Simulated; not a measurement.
# Ca4Ga4Rh4, r2SCAN: a self-consistent calculation at fixed positions

Program: an electronic-structure code (development build), plane waves with its own PAW datasets. The cell is a known structure type with other elements put in, then strained and with its atoms displaced. It was generated, and needn't be a real material.

## Input

Lengths are in Å, energies in eV and positions fractional. Keys for the starting density, mixing and convergence are left out.

```yaml
crystal:
  lattice:
    - [6.923517, -0.074142, 0.062592]
    - [-0.045709, 4.226244, 0.126359]
    - [0.066173, 0.216684, 7.629266]
  atoms:
    - { symbol: Ca, position: [0.014797, 0.258059, 0.687693] }
    - { symbol: Ca, position: [0.490239, 0.745966, 0.191929] }
    - { symbol: Ca, position: [0.508127, 0.255302, 0.806941] }
    - { symbol: Ca, position: [0.993976, 0.746358, 0.308229] }
    - { symbol: Ga, position: [0.177783, 0.250186, 0.084623] }
    - { symbol: Ga, position: [0.331437, 0.764362, 0.581731] }
    - { symbol: Ga, position: [0.669967, 0.254509, 0.42298] }
    - { symbol: Ga, position: [0.827517, 0.751225, 0.922158] }
    - { symbol: Rh, position: [0.29823, 0.24634, 0.403904] }
    - { symbol: Rh, position: [0.201158, 0.737266, 0.896191] }
    - { symbol: Rh, position: [0.798046, 0.246642, 0.104128] }
    - { symbol: Rh, position: [0.701658, 0.75236, 0.596094] }
kpoints:
  mp_grid: { grid: [3, 4, 3], shift: [0.0, 0.5, 0.0] }
magnetization:
  spin_polarized: false
scf:
  occupations: { method: fermi_dirac }
  lower_state_search: "off"
hamiltonian:
  pseudopotentials: { kind: paw }
  xc: r2scan
basis:
  ecutwfc: 500
```

## Result

- Free energy: -48116.9458 eV per cell, -4009.7455 eV per atom (its zero depends on the PAW datasets)
- Energy extrapolated to zero smearing: -48116.8474 eV per cell
- Valence electrons: 160
- k-points at the start of the run: 18
- Spin: not polarised

Electrons near each atom are the smooth valence density's integral over a sphere (radii in Å: Ca 1.40, Ga 1.40, Rh 1.40). The spheres may overlap, only waves up to 11 Å⁻¹ are summed, and the values aren't ionic charges.

| Atom | Electrons |
|---|---|
| Ca 1 | 8.58 |
| Ca 2 | 8.59 |
| Ca 3 | 8.59 |
| Ca 4 | 8.58 |
| Ga 5 | 12.24 |
| Ga 6 | 12.32 |
| Ga 7 | 12.29 |
| Ga 8 | 12.22 |
| Rh 9 | 16.46 |
| Rh 10 | 16.43 |
| Rh 11 | 16.41 |
| Rh 12 | 16.44 |

Long-wave Fourier components of the smooth valence density, as its integral over the cell times exp(-iG·r), in electrons:

| h k l | d, Å | Re | Im |
|---|---|---|---|
| 0 0 1 | 7.618 | -1.34 | -0.22 |
| 1 0 0 | 6.921 | -0.77 | -0.68 |
| 1 0 1 | 5.171 | 22.1 | -0.29 |
| 1 0 -1 | 5.076 | 20.3 | 0.33 |
| 0 1 0 | 4.220 | -0.50 | -0.07 |
| 0 0 2 | 3.809 | 17.5 | -1.12 |
| 0 1 1 | 3.787 | -26.1 | 0.13 |
| 1 -1 0 | 3.639 | -0.17 | -0.14 |
| 0 1 -1 | 3.603 | 22.8 | 0.98 |
| 1 1 0 | 3.568 | -1.26 | 0.46 |
| 2 0 0 | 3.461 | -36.6 | -0.20 |
| 1 0 2 | 3.364 | 12.0 | 1.40 |
| 1 -1 -1 | 3.337 | -6.18 | 2.17 |
| 1 0 -2 | 3.311 | -13.5 | 1.05 |

This state isn't known to be the ground state.
